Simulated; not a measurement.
# P4Zr2, r2SCAN: a self-consistent calculation at fixed positions

Program: an electronic-structure code (development build), plane waves with its own PAW datasets. The cell is a known structure type with other elements put in, then strained and with its atoms displaced. It was generated, and needn't be a real material.

## Input

Lengths are in Å, energies in eV and positions fractional. Keys for the starting density, mixing and convergence are left out.

```yaml
crystal:
  lattice:
    - [3.743427, 0.001245, 0.003325]
    - [0.001245, 3.798613, 0.016542]
    - [0.006804, 0.033847, 7.408794]
  atoms:
    - { symbol: P, position: [0.976685, 0.94955, 0.006998] }
    - { symbol: P, position: [0.564175, 0.526985, 0.967015] }
    - { symbol: P, position: [0.503841, 0.970782, 0.64645] }
    - { symbol: P, position: [0.995576, 0.459469, 0.340204] }
    - { symbol: Zr, position: [0.540311, 0.04236, 0.279558] }
    - { symbol: Zr, position: [0.032188, 0.520253, 0.720617] }
kpoints:
  mp_grid: { grid: [5, 5, 3], shift: [0.5, 0.0, 0.5] }
magnetization:
  spin_polarized: false
scf:
  occupations: { method: fermi_dirac }
  lower_state_search: "off"
hamiltonian:
  pseudopotentials: { kind: paw }
  xc: r2scan
basis:
  ecutwfc: 500
```

## Result

- Free energy: -11431.1108 eV per cell, -1905.1851 eV per atom (its zero depends on the PAW datasets)
- Energy extrapolated to zero smearing: -11431.0781 eV per cell
- Valence electrons: 44
- k-points at the start of the run: 38
- Spin: not polarised

Electrons near each atom are the smooth valence density's integral over a sphere (radii in Å: P 1.39, Zr 1.40). The spheres may overlap, only waves up to 11 Å⁻¹ are summed, and the values aren't ionic charges.

| Atom | Electrons |
|---|---|
| P 1 | 4.67 |
| P 2 | 4.71 |
| P 3 | 4.70 |
| P 4 | 4.75 |
| Zr 5 | 10.10 |
| Zr 6 | 10.14 |

Long-wave Fourier components of the smooth valence density, as its integral over the cell times exp(-iG·r), in electrons:

| h k l | d, Å | Re | Im |
|---|---|---|---|
| 0 0 1 | 7.409 | -0.41 | 0.49 |
| 0 1 0 | 3.799 | -0.28 | 0.02 |
| 1 0 0 | 3.743 | 0.29 | 1.93 |
| 0 0 2 | 3.704 | -10.6 | 0.68 |
| 0 1 1 | 3.392 | -3.76 | -8.49 |
| 0 1 -1 | 3.368 | 3.31 | 11.0 |
| 1 0 1 | 3.344 | 3.20 | 9.48 |
| 1 0 -1 | 3.339 | -2.47 | -7.42 |
| 1 1 0 | 2.667 | -9.38 | 3.44 |
| 1 -1 0 | 2.665 | -10.2 | 0.35 |
| 0 1 2 | 2.664 | 1.69 | 1.74 |
| 0 1 -2 | 2.640 | -0.83 | 0.89 |
| 1 0 2 | 2.635 | -1.16 | -1.18 |
| 1 0 -2 | 2.631 | 0.91 | 1.91 |

This state isn't known to be the ground state.
